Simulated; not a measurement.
# Pa2O2, PBE: a self-consistent calculation at fixed positions

Program: an electronic-structure code (development build), plane waves with its own PAW datasets. The cell is a known structure type with other elements put in, at an estimated volume. It was generated, and needn't be a real material.

## Input

Lengths are in Å, energies in eV and positions fractional. Keys for the starting density, mixing and convergence are left out.

```yaml
crystal:
  lattice:
    - [1.731589, 2.999196, 0.0]
    - [-1.731589, 2.999196, 0.0]
    - [0.0, 0.0, 5.620847]
  atoms:
    - { symbol: Pa, position: [0.33333, 0.33334, 0.0] }
    - { symbol: Pa, position: [0.66666, 0.66667, 0.5] }
    - { symbol: O, position: [0.33333, 0.33334, 0.3779] }
    - { symbol: O, position: [0.66666, 0.66667, 0.8779] }
kpoints:
  mp_grid: { grid: [6, 6, 3], shift: [0.0, 0.0, 0.5] }
magnetization:
  spin_polarized: false
scf:
  occupations: { method: fermi_dirac }
  lower_state_search: "off"
hamiltonian:
  pseudopotentials: { kind: paw }
  xc: pbe
basis:
  ecutwfc: 420
```

## Result

- Free energy: -28431.8686 eV per cell, -7107.9672 eV per atom (its zero depends on the PAW datasets)
- Energy extrapolated to zero smearing: -28431.7908 eV per cell
- Valence electrons: 38
- k-points at the start of the run: 14
- Spin: not polarised

Electrons near each atom are the smooth valence density's integral over a sphere (radii in Å: Pa 1.40, O 0.95). The spheres may overlap, only waves up to 11 Å⁻¹ are summed, and the values aren't ionic charges.

| Atom | Electrons |
|---|---|
| Pa 1 | 10.35 |
| Pa 2 | 10.35 |
| O 3 | 6.06 |
| O 4 | 6.06 |

Long-wave Fourier components of the smooth valence density, as the integral over the cell of the density times exp(-iG·r), in electrons:

| h k l | d, Å | Re | Im |
|---|---|---|---|
| 0 1 0 | 2.999 | -9.06 | 0.00 |
| 1 0 0 | 2.999 | -9.06 | 0.00 |
| 1 1 0 | 2.999 | -9.06 | 0.00 |
| 0 0 2 | 2.810 | 8.65 | 8.34 |
| 0 1 1 | 2.646 | -4.86 | -1.38 |
| 0 1 -1 | 2.646 | 4.86 | -1.38 |
| 1 0 1 | 2.646 | -4.86 | -1.38 |
| 1 0 -1 | 2.646 | 4.86 | -1.38 |
| 1 1 1 | 2.646 | 4.86 | 1.38 |
| 1 1 -1 | 2.646 | -4.86 | 1.38 |
| 0 1 2 | 2.051 | -1.95 | -3.22 |
| 0 1 -2 | 2.051 | -1.95 | 3.22 |
| 1 0 2 | 2.051 | -1.95 | -3.22 |
| 1 0 -2 | 2.051 | -1.95 | 3.22 |

This state isn't known to be the ground state.
